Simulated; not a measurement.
# Sr2InTaO6, PBE: a self-consistent calculation at fixed positions

Program: an electronic-structure code (development build), plane waves with its own PAW datasets. The cell is strained, with displaced atoms. It was generated, and needn't be a real material.

## Input

Lengths are in Å, energies in eV and positions fractional. Keys for the starting density, mixing and convergence are left out.

```yaml
crystal:
  lattice:
    - [0.065744, 5.614575, 0.046466]
    - [5.862118, 0.065744, 0.075066]
    - [2.910714, 2.807218, -4.001325]
  atoms:
    - { symbol: Sr, position: [0.759463, 0.268556, 0.47939] }
    - { symbol: Sr, position: [0.258546, 0.758425, 0.460183] }
    - { symbol: In, position: [0.98605, 0.996955, 0.008822] }
    - { symbol: Ta, position: [0.514104, 0.517714, 0.983299] }
    - { symbol: O, position: [0.267427, 0.250565, 0.495824] }
    - { symbol: O, position: [0.709298, 0.752188, 0.549233] }
    - { symbol: O, position: [0.281038, 0.224863, 0.989694] }
    - { symbol: O, position: [0.241588, 0.712299, 0.013988] }
    - { symbol: O, position: [0.723648, 0.799406, 0.990355] }
    - { symbol: O, position: [0.770317, 0.28831, 0.999844] }
kpoints:
  mp_grid: { grid: [4, 4, 5], shift: [0.5, 0.5, 0.0] }
magnetization:
  spin_polarized: false
scf:
  occupations: { method: fermi_dirac }
  lower_state_search: "off"
hamiltonian:
  pseudopotentials: { kind: paw }
  xc: pbe
basis:
  ecutwfc: 420
```

## Result

- Free energy: -26033.3882 eV per cell, -2603.3388 eV per atom (its zero depends on the PAW datasets)
- Energy extrapolated to zero smearing: -26033.3882 eV per cell
- Valence electrons: 82
- k-points at the start of the run: 40
- Spin: not polarised

Electrons near each atom are the smooth valence density's integral over a sphere (radii in Å: Sr 1.40, In 1.40, Ta 1.40, O 0.95). The spheres may overlap, only waves up to 11 Å⁻¹ are summed, and the values aren't ionic charges.

| Atom | Electrons |
|---|---|
| Sr 1 | 8.02 |
| Sr 2 | 8.02 |
| In 3 | 12.03 |
| Ta 4 | 12.29 |
| O 5 | 5.72 |
| O 6 | 5.87 |
| O 7 | 5.70 |
| O 8 | 5.79 |
| O 9 | 5.77 |
| O 10 | 5.78 |

Long-wave Fourier components of the smooth valence density, as the integral over the cell of the density times exp(-iG·r), in electrons:

| h k l | d, Å | Re | Im |
|---|---|---|---|
| 0 1 0 | 4.811 | 0.26 | 0.94 |
| 0 1 1 | 4.695 | 0.52 | 0.23 |
| 1 0 0 | 4.652 | -2.27 | 1.40 |
| 1 0 1 | 4.583 | -1.45 | -0.03 |
| 1 1 1 | 4.100 | 15.4 | -2.31 |
| 0 0 1 | 4.061 | 16.2 | -0.32 |
| 1 -1 0 | 4.008 | 14.7 | 2.26 |
| 0 2 1 | 2.930 | 15.2 | -0.96 |
| 1 1 0 | 2.929 | 13.1 | -1.81 |
| 1 -1 1 | 2.861 | 12.4 | 4.99 |
| 1 -1 -1 | 2.844 | 12.9 | -2.91 |
| 1 1 2 | 2.843 | 12.8 | 2.57 |
| 2 0 1 | 2.807 | 13.3 | 1.86 |
| 1 2 1 | 2.517 | -4.06 | 2.11 |

This state isn't known to be the ground state.
